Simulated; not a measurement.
# O4BrBi2Ni, a composed functional: a self-consistent calculation at fixed positions

Program: an electronic-structure code (development build), plane waves with its own PAW datasets. The cell is a known structure type with other elements put in, then strained and with its atoms displaced. It was generated, and needn't be a real material.

## Input

Lengths are in Å, energies in eV and positions fractional. Keys for the starting density, mixing and convergence are left out.

```yaml
crystal:
  lattice:
    - [3.610456, -0.014331, -0.076057]
    - [-0.014331, 3.62904, -0.000338]
    - [-0.175436, -0.00078, 8.734472]
  atoms:
    - { symbol: O, position: [0.488162, 0.987713, 0.846686] }
    - { symbol: O, position: [0.991082, 0.488954, 0.84159] }
    - { symbol: O, position: [0.508668, 0.999695, 0.172761] }
    - { symbol: O, position: [0.988298, 0.510392, 0.169094] }
    - { symbol: Br, position: [0.986597, 0.993871, 0.502014] }
    - { symbol: Bi, position: [0.481271, 0.500153, 0.741472] }
    - { symbol: Bi, position: [0.483067, 0.499471, 0.277567] }
    - { symbol: Ni, position: [0.007637, 0.005794, 0.998579] }
kpoints:
  mp_grid: { grid: [5, 5, 2], shift: [0.5, 0.5, 0.0] }
magnetization:
  spin_polarized: false
scf:
  occupations: { method: fermi_dirac }
  lower_state_search: "off"
hamiltonian:
  pseudopotentials: { kind: paw }
  xc: { exchange: r2scan, correlation: pbe }
basis:
  ecutwfc: 500
```

## Result

- Free energy: -35724.3485 eV per cell, -4465.5436 eV per atom (its zero depends on the PAW datasets)
- Energy extrapolated to zero smearing: -35724.2068 eV per cell
- Valence electrons: 79
- k-points at the start of the run: 26
- Spin: not polarised

Electrons near each atom are the smooth valence density's integral over a sphere (radii in Å: O 0.95, Br 1.40, Bi 1.40, Ni 1.38). The spheres may overlap, only waves up to 11 Å⁻¹ are summed, and the values aren't ionic charges.

| Atom | Electrons |
|---|---|
| O 1 | 5.82 |
| O 2 | 5.85 |
| O 3 | 5.79 |
| O 4 | 5.79 |
| Br 5 | 6.17 |
| Bi 6 | 13.30 |
| Bi 7 | 13.22 |
| Ni 8 | 17.00 |

Long-wave Fourier components of the smooth valence density, as its integral over the cell times exp(-iG·r), in electrons:

| h k l | d, Å | Re | Im |
|---|---|---|---|
| 0 0 1 | 8.729 | 19.9 | -0.16 |
| 0 0 2 | 4.364 | -10.1 | 3.50 |
| 0 1 0 | 3.629 | -0.18 | -0.04 |
| 1 0 0 | 3.608 | -0.04 | -1.89 |
| 1 0 -1 | 3.384 | 12.1 | -0.70 |
| 0 1 -1 | 3.351 | 12.6 | -0.32 |
| 0 1 1 | 3.350 | 13.1 | -0.58 |
| 1 0 1 | 3.287 | 13.5 | -0.31 |
| 0 0 3 | 2.910 | -1.67 | 2.02 |
| 1 0 -2 | 2.839 | 29.1 | 2.62 |
| 0 1 -2 | 2.791 | 29.4 | 0.81 |
| 0 1 2 | 2.790 | 29.8 | -1.80 |
| 1 0 2 | 2.726 | 29.4 | -0.82 |
| 1 -1 0 | 2.569 | 11.5 | 1.13 |

This state isn't known to be the ground state.
